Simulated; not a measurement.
# Nb2NaTl, r2SCAN: a self-consistent calculation at fixed positions

Program: an electronic-structure code (development build), plane waves with its own PAW datasets. The cell is a known structure type with other elements put in, at an estimated volume. It was generated, and needn't be a real material.

## Input

Lengths are in Å, energies in eV and positions fractional. Keys for the starting density, mixing and convergence are left out.

```yaml
crystal:
  lattice:
    - [1.82973907, 3.16919554, 0.0]
    - [-1.82973907, 3.16919554, 0.0]
    - [0.0, -2.11279703, 6.00809968]
  atoms:
    - { symbol: Nb, position: [0.25, 0.25, 0.75] }
    - { symbol: Nb, position: [0.75, 0.75, 0.25] }
    - { symbol: Na, position: [0.5, 0.5, 0.5] }
    - { symbol: Tl, position: [0.0, 0.0, 0.0] }
kpoints:
  mp_grid: { grid: [6, 6, 3], shift: [0.0, 0.0, 0.0] }
magnetization:
  spin_polarized: false
scf:
  occupations: { method: fermi_dirac, width: 0.0444 }
  lower_state_search: "off"
hamiltonian:
  pseudopotentials: { kind: paw }
  xc: r2scan
basis:
  ecutwfc: 500
```

## Result

- Free energy: -22066.7104 eV per cell, -5516.6776 eV per atom (its zero depends on the PAW datasets)
- Energy extrapolated to zero smearing: -22066.6998 eV per cell
- Valence electrons: 48
- k-points at the start of the run: 34
- Spin: not polarised

Electrons near each atom are the smooth valence density's integral over a sphere (radii in Å: Nb 1.40, Na 1.40, Tl 1.40). The spheres may overlap, only waves up to 11 Å⁻¹ are summed, and the values aren't ionic charges.

| Atom | Electrons |
|---|---|
| Nb 1 | 11.44 |
| Nb 2 | 11.44 |
| Na 3 | 9.08 |
| Tl 4 | 12.11 |

Long-wave Fourier components of the smooth valence density, as its integral over the cell times exp(-iG·r), in electrons:

| h k l | d, Å | Re | Im |
|---|---|---|---|
| 0 0 1 | 6.008 | 2.73 | 0.00 |
| 1 0 0 | 3.121 | 0.51 | 0.00 |
| 0 1 0 | 3.121 | 0.51 | 0.00 |
| 1 1 -1 | 3.121 | 0.50 | 0.00 |
| 0 0 2 | 3.004 | 0.06 | 0.00 |
| 1 0 -1 | 2.990 | 0.04 | 0.00 |
| 0 1 -1 | 2.990 | 0.04 | 0.00 |
| 1 1 0 | 2.990 | 0.04 | 0.00 |
| 0 1 1 | 2.592 | 23.1 | 0.00 |
| 1 0 1 | 2.592 | 23.1 | 0.00 |
| 1 1 -2 | 2.592 | 23.1 | 0.00 |
| 1 0 -2 | 2.380 | -0.88 | 0.00 |
| 1 1 1 | 2.380 | -0.88 | 0.00 |
| 0 1 -2 | 2.380 | -0.88 | 0.00 |

This state isn't known to be the ground state.
